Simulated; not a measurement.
# BiPbCl3NbF6Li2, a composed functional: a self-consistent calculation at fixed positions

Program: an electronic-structure code (development build), plane waves with its own PAW datasets. The cell is a stack of two films. It was generated, and needn't be a real material.

## Input

Lengths are in Å, energies in eV and positions fractional. Keys for the starting density, mixing and convergence are left out.

```yaml
crystal:
  lattice:
    - [5.249368, -0.013758, -0.040519]
    - [0.013285, -5.066925, 0.007902]
    - [-0.082808, -0.016724, 10.252742]
  atoms:
    - { symbol: Bi, position: [0.202799, 0.89787, 0.395543] }
    - { symbol: Pb, position: [0.69332, 0.375127, 0.124842] }
    - { symbol: Cl, position: [0.192794, 0.367615, 0.137109] }
    - { symbol: Cl, position: [0.711519, 0.398539, 0.41277] }
    - { symbol: Cl, position: [0.691884, 0.858587, 0.130468] }
    - { symbol: Nb, position: [0.196845, 0.875267, 0.753738] }
    - { symbol: F, position: [0.33281, 0.146228, 0.646154] }
    - { symbol: F, position: [0.321084, 0.17436, 0.893599] }
    - { symbol: F, position: [0.856777, 0.152231, 0.786268] }
    - { symbol: F, position: [0.010168, 0.661679, 0.650847] }
    - { symbol: F, position: [0.997613, 0.643041, 0.908428] }
    - { symbol: F, position: [0.516944, 0.656618, 0.769792] }
    - { symbol: Li, position: [0.651189, 0.447971, 0.890335] }
    - { symbol: Li, position: [0.698557, 0.36599, 0.625902] }
kpoints:
  mp_grid: { grid: [4, 4, 2], shift: [0.0, 0.0, 0.0] }
magnetization:
  spin_polarized: false
scf:
  occupations: { method: fermi_dirac }
  lower_state_search: "off"
hamiltonian:
  pseudopotentials: { kind: paw }
  xc:
    exchange: { pbe: { weight: 1.0, kappa: 0.968, mu: 0.2023 } }
    correlation: { pbe: { weight: 1.0, beta: 0.0737 } }
basis:
  ecutwfc: 420
```

## Result

- Free energy: -37270.7071 eV per cell, -2662.1934 eV per atom (its zero depends on the PAW datasets)
- Energy extrapolated to zero smearing: -37270.5283 eV per cell
- Valence electrons: 111
- k-points at the start of the run: 20
- Spin: not polarised

Electrons near each atom are the smooth valence density's integral over a sphere (radii in Å: Bi 1.40, Pb 1.40, Cl 1.28, Nb 1.40, F 0.96, Li 1.40). The spheres may overlap, only waves up to 11 Å⁻¹ are summed, and the values aren't ionic charges.

| Atom | Electrons |
|---|---|
| Bi 1 | 12.55 |
| Pb 2 | 12.02 |
| Cl 3 | 6.24 |
| Cl 4 | 6.17 |
| Cl 5 | 6.31 |
| Nb 6 | 11.67 |
| F 7 | 6.73 |
| F 8 | 6.66 |
| F 9 | 6.67 |
| F 10 | 6.79 |
| F 11 | 6.65 |
| F 12 | 6.74 |
| Li 13 | 3.48 |
| Li 14 | 2.81 |

Long-wave Fourier components of the smooth valence density, as its integral over the cell times exp(-iG·r), in electrons:

| h k l | d, Å | Re | Im |
|---|---|---|---|
| 0 0 1 | 10.252 | 7.33 | 17.2 |
| 1 0 0 | 5.249 | 3.98 | -6.74 |
| 0 0 2 | 5.126 | -16.6 | -0.82 |
| 0 1 0 | 5.067 | -0.25 | 0.26 |
| 1 0 -1 | 4.702 | -14.6 | 6.03 |
| 1 0 1 | 4.642 | 8.75 | 15.8 |
| 0 1 1 | 4.548 | -17.0 | -1.03 |
| 0 1 -1 | 4.537 | -2.71 | -13.8 |
| 1 0 -2 | 3.697 | -11.0 | -1.65 |
| 1 1 0 | 3.655 | 11.4 | -11.1 |
| 1 0 2 | 3.639 | 11.6 | 8.04 |
| 1 -1 0 | 3.636 | -7.15 | -33.2 |
| 0 1 2 | 3.609 | -14.1 | 4.38 |
| 0 1 -2 | 3.598 | 1.95 | -14.7 |

This state isn't known to be the ground state.
